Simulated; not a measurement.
# Cd4Pd4Er3Nb, PBE: a self-consistent calculation at fixed positions

Program: an electronic-structure code (development build), plane waves with its own PAW datasets. The cell is a crystal's, with a point defect. It was generated, and needn't be a real material.

## Input

Lengths are in Å, energies in eV and positions fractional. Keys for the starting density, mixing and convergence are left out.

```yaml
crystal:
  lattice:
    - [7.086281, -0.000284, 0.008844]
    - [-0.000168, 4.158901, 0.01222]
    - [0.010241, 0.023998, 8.135889]
  atoms:
    - { symbol: Cd, position: [0.141562, 0.269828, 0.082661] }
    - { symbol: Cd, position: [0.342458, 0.74265, 0.539902] }
    - { symbol: Cd, position: [0.618091, 0.254578, 0.416551] }
    - { symbol: Cd, position: [0.856228, 0.784329, 0.951346] }
    - { symbol: Pd, position: [0.284921, 0.330297, 0.349421] }
    - { symbol: Pd, position: [0.209865, 0.737147, 0.846147] }
    - { symbol: Pd, position: [0.793194, 0.286726, 0.130159] }
    - { symbol: Pd, position: [0.716709, 0.804422, 0.634771] }
    - { symbol: Er, position: [0.005237, 0.267103, 0.720781] }
    - { symbol: Er, position: [0.499493, 0.729644, 0.205857] }
    - { symbol: Nb, position: [0.549594, 0.348327, 0.813653] }
    - { symbol: Er, position: [0.958586, 0.75293, 0.363035] }
kpoints:
  mp_grid: { grid: [3, 4, 3], shift: [0.5, 0.0, 0.5] }
magnetization:
  spin_polarized: false
scf:
  occupations: { method: fermi_dirac }
  lower_state_search: "off"
hamiltonian:
  pseudopotentials: { kind: paw }
  xc: pbe
basis:
  ecutwfc: 420
```

## Result

- Free energy: -101720.7761 eV per cell, -8476.7313 eV per atom (its zero depends on the PAW datasets)
- Energy extrapolated to zero smearing: -101719.8756 eV per cell
- Valence electrons: 231
- k-points at the start of the run: 19
- Spin: not polarised

Electrons near each atom are the smooth valence density's integral over a sphere (radii in Å: Cd 1.40, Pd 1.40, Er 1.40, Nb 1.40). The spheres may overlap, only waves up to 11 Å⁻¹ are summed, and the values aren't ionic charges.

| Atom | Electrons |
|---|---|
| Cd 1 | 19.06 |
| Cd 2 | 19.10 |
| Cd 3 | 19.16 |
| Cd 4 | 19.08 |
| Pd 5 | 17.78 |
| Pd 6 | 17.40 |
| Pd 7 | 17.55 |
| Pd 8 | 17.45 |
| Er 9 | 20.12 |
| Er 10 | 20.19 |
| Nb 11 | 11.00 |
| Er 12 | 20.06 |

Long-wave Fourier components of the smooth valence density, as its integral over the cell times exp(-iG·r), in electrons:

| h k l | d, Å | Re | Im |
|---|---|---|---|
| 0 0 1 | 8.136 | -7.05 | -12.2 |
| 1 0 0 | 7.086 | 9.39 | 5.10 |
| 1 0 1 | 5.350 | 24.7 | 20.0 |
| 1 0 -1 | 5.337 | 25.5 | -12.3 |
| 0 1 0 | 4.159 | -15.3 | 10.9 |
| 0 0 2 | 4.068 | -8.60 | 8.22 |
| 0 1 1 | 3.712 | -14.5 | -1.60 |
| 0 1 -1 | 3.694 | 11.1 | -16.9 |
| 1 -1 0 | 3.587 | 7.25 | 19.6 |
| 1 1 0 | 3.587 | 4.64 | 3.74 |
| 2 0 0 | 3.543 | -5.49 | 1.82 |
| 1 0 2 | 3.532 | 13.0 | 5.98 |
| 1 0 -2 | 3.524 | -10.8 | -1.60 |
| 1 1 1 | 3.290 | -1.00 | -9.46 |

This state isn't known to be the ground state.
